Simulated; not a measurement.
# Nb2S4, r2SCAN: a self-consistent calculation at fixed positions

Program: an electronic-structure code (development build), plane waves with its own PAW datasets. The cell is a known structure type with other elements put in, at an estimated volume. It was generated, and needn't be a real material.

## Input

Lengths are in Å, energies in eV and positions fractional. Keys for the starting density, mixing and convergence are left out.

```yaml
crystal:
  lattice:
    - [1.5604708, 2.70281354, 0.0]
    - [-1.5604708, 2.70281354, 0.0]
    - [0.0, 0.0, 12.18653117]
  atoms:
    - { symbol: Nb, position: [0.3333, 0.3334, 0.25] }
    - { symbol: Nb, position: [0.6666, 0.6667, 0.75] }
    - { symbol: S, position: [0.3333, 0.3334, 0.621] }
    - { symbol: S, position: [0.6666, 0.6667, 0.121] }
    - { symbol: S, position: [0.3333, 0.3334, 0.879] }
    - { symbol: S, position: [0.6667, 0.6667, 0.379] }
kpoints:
  mp_grid: { grid: [7, 7, 2], shift: [0.0, 0.0, 0.5] }
magnetization:
  spin_polarized: false
scf:
  occupations: { method: fermi_dirac }
  lower_state_search: "off"
hamiltonian:
  pseudopotentials: { kind: paw }
  xc: r2scan
basis:
  ecutwfc: 500
```

## Result

- Free energy: -12756.6272 eV per cell, -2126.1045 eV per atom (its zero depends on the PAW datasets)
- Energy extrapolated to zero smearing: -12756.5614 eV per cell
- Valence electrons: 50
- k-points at the start of the run: 49
- Spin: not polarised

Electrons near each atom are the smooth valence density's integral over a sphere (radii in Å: Nb 1.40, S 1.32). The spheres may overlap, only waves up to 11 Å⁻¹ are summed, and the values aren't ionic charges.

| Atom | Electrons |
|---|---|
| Nb 1 | 11.85 |
| Nb 2 | 11.85 |
| S 3 | 5.60 |
| S 4 | 5.60 |
| S 5 | 5.60 |
| S 6 | 5.60 |

Long-wave Fourier components of the smooth valence density, as its integral over the cell times exp(-iG·r), in electrons:

| h k l | d, Å | Re | Im |
|---|---|---|---|
| 0 0 2 | 6.093 | -20.6 | 0.00 |
| 0 0 4 | 3.047 | 3.03 | 0.00 |
| 0 1 0 | 2.703 | -10.4 | 0.00 |
| 1 0 0 | 2.703 | -10.4 | 0.00 |
| 1 1 0 | 2.703 | -10.4 | 0.00 |
| 0 1 1 | 2.639 | -5.10 | 0.00 |
| 0 1 -1 | 2.639 | 5.10 | 0.00 |
| 1 0 1 | 2.639 | -5.10 | 0.00 |
| 1 0 -1 | 2.639 | 5.10 | 0.00 |
| 1 1 1 | 2.639 | 5.10 | 0.00 |
| 1 1 -1 | 2.639 | -5.10 | 0.00 |
| 0 1 2 | 2.471 | 5.20 | 0.00 |
| 0 1 -2 | 2.471 | 5.20 | 0.00 |
| 1 0 2 | 2.471 | 5.20 | 0.00 |

This state isn't known to be the ground state.
